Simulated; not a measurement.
# Ru2LuSi2, HSE06: a self-consistent calculation at fixed positions

Program: an electronic-structure code (development build), plane waves with its own PAW datasets. The cell is a known structure type with other elements put in, at an estimated volume. It was generated, and needn't be a real material.

## Input

Lengths are in Å, energies in eV and positions fractional. Keys for the starting density, mixing and convergence are left out.

```yaml
crystal:
  lattice:
    - [0.0, 4.077304, 0.0]
    - [4.077304, 0.0, 0.0]
    - [2.038652, 2.038652, -4.699181]
  atoms:
    - { symbol: Ru, position: [0.75, 0.25, 0.5] }
    - { symbol: Ru, position: [0.25, 0.75, 0.5] }
    - { symbol: Lu, position: [0.0, 0.0, 0.0] }
    - { symbol: Si, position: [0.375, 0.375, 0.25] }
    - { symbol: Si, position: [0.625, 0.625, 0.75] }
kpoints:
  mp_grid: { grid: [3, 3, 2], shift: [0, 0, 0] }
magnetization:
  spin_polarized: false
scf:
  occupations: { method: fermi_dirac }
hamiltonian:
  pseudopotentials: { kind: paw }
  xc: hse06
basis:
  ecutwfc: 420
```

## Result

The hybrid ran on the mesh above. Its free energy and density were then corrected to a 5×5×4 mesh, by adding the change that a PBE run showed between the two meshes.

- Free energy: -27770.4832 eV per cell, -5554.0966 eV per atom (its zero depends on the PAW datasets)
- Valence electrons: 65
- k-points at the start of the run: 8
- Spin: not polarised

Electrons near each atom are the smooth valence density's integral over a sphere (radii in Å: Ru 1.40, Lu 1.40, Si 1.40). The spheres may overlap, only waves up to 11 Å⁻¹ are summed, and the values aren't ionic charges.

| Atom | Electrons |
|---|---|
| Ru 1 | 15.63 |
| Ru 2 | 15.63 |
| Lu 3 | 22.81 |
| Si 4 | 4.18 |
| Si 5 | 4.18 |

Long-wave Fourier components of the smooth valence density, as its integral over the cell times exp(-iG·r), in electrons:

| h k l | d, Å | Re | Im |
|---|---|---|---|
| 0 0 1 | 4.699 | -5.05 | 0.00 |
| 0 1 0 | 3.740 | 16.7 | 0.00 |
| 0 1 1 | 3.740 | 16.7 | 0.00 |
| 1 0 0 | 3.740 | 16.7 | 0.00 |
| 1 0 1 | 3.740 | 16.7 | 0.00 |
| 0 1 2 | 2.484 | 15.9 | 0.00 |
| 0 1 -1 | 2.484 | 15.9 | 0.00 |
| 1 0 2 | 2.484 | 15.9 | 0.00 |
| 1 0 -1 | 2.484 | 15.9 | 0.00 |
| 1 1 0 | 2.457 | 30.6 | 0.00 |
| 1 1 2 | 2.457 | 30.6 | 0.00 |
| 1 -1 1 | 2.457 | 30.6 | 0.00 |
| 1 -1 -1 | 2.457 | 30.6 | 0.00 |
| 0 0 2 | 2.350 | 28.2 | 0.00 |

This state isn't known to be the ground state.
